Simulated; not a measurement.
# Li3CaB2, a composed functional: a self-consistent calculation at fixed positions

Program: an electronic-structure code (development build), plane waves with its own PAW datasets. The cell is a known structure type with other elements put in, at an estimated volume, with no exact symmetry. It was generated, and needn't be a real material.

## Input

Lengths are in Å, energies in eV and positions fractional. Keys for the starting density, mixing and convergence are left out.

```yaml
crystal:
  lattice:
    - [5.55937184, -0.02869242, -0.01176562]
    - [-2.80453451, 4.8085122, -0.00160408]
    - [-0.00618674, -0.00454624, 2.92165974]
  atoms:
    - { symbol: Li, position: [0.494985, 0.000786, 0.981176] }
    - { symbol: Li, position: [0.482869, 0.486065, 0.040794] }
    - { symbol: Li, position: [0.982343, 0.490491, 0.990809] }
    - { symbol: Ca, position: [0.989528, 0.999021, 0.486168] }
    - { symbol: B, position: [0.339551, 0.679844, 0.482695] }
    - { symbol: B, position: [0.661724, 0.327206, 0.470004] }
kpoints:
  mp_grid: { grid: [4, 4, 6], shift: [0.5, 0.0, 0.0] }
magnetization:
  spin_polarized: false
scf:
  occupations: { method: gaussian, width: 0.0239 }
  lower_state_search: "off"
hamiltonian:
  pseudopotentials: { kind: paw }
  xc: { exchange: { b88: 0.55, rpw86: 0.45 }, correlation: lda }
basis:
  ecutwfc: 420
```

## Result

- Free energy: -2792.3477 eV per cell, -465.3913 eV per atom (its zero depends on the PAW datasets)
- Energy extrapolated to zero smearing: -2792.3473 eV per cell
- Valence electrons: 25
- k-points at the start of the run: 48
- Spin: not polarised

Electrons near each atom are the smooth valence density's integral over a sphere (radii in Å: Li 1.40, Ca 1.40, B 1.15). The spheres may overlap, only waves up to 11 Å⁻¹ are summed, and the values aren't ionic charges.

| Atom | Electrons |
|---|---|
| Li 1 | 3.43 |
| Li 2 | 3.34 |
| Li 3 | 3.32 |
| Ca 4 | 8.55 |
| B 5 | 2.45 |
| B 6 | 2.49 |

Long-wave Fourier components of the smooth valence density, as its integral over the cell times exp(-iG·r), in electrons:

| h k l | d, Å | Re | Im |
|---|---|---|---|
| 1 -1 0 | 4.831 | 2.68 | 0.24 |
| 0 1 0 | 4.794 | 3.05 | -0.28 |
| 1 0 0 | 4.788 | 2.60 | 0.45 |
| 0 0 1 | 2.922 | -2.75 | -1.07 |
| 1 -2 0 | 2.783 | 5.86 | 0.41 |
| 2 -1 0 | 2.780 | 5.78 | 0.27 |
| 1 1 0 | 2.758 | 5.74 | 0.29 |
| 1 -1 -1 | 2.502 | -5.56 | 0.62 |
| 1 0 -1 | 2.500 | -5.52 | -0.44 |
| 0 1 -1 | 2.498 | -5.52 | -0.57 |
| 1 -1 1 | 2.498 | -5.62 | -1.40 |
| 0 1 1 | 2.491 | -5.72 | -0.04 |
| 1 0 1 | 2.488 | -5.41 | -0.28 |
| 2 -2 0 | 2.416 | 8.76 | 0.88 |

This state isn't known to be the ground state.
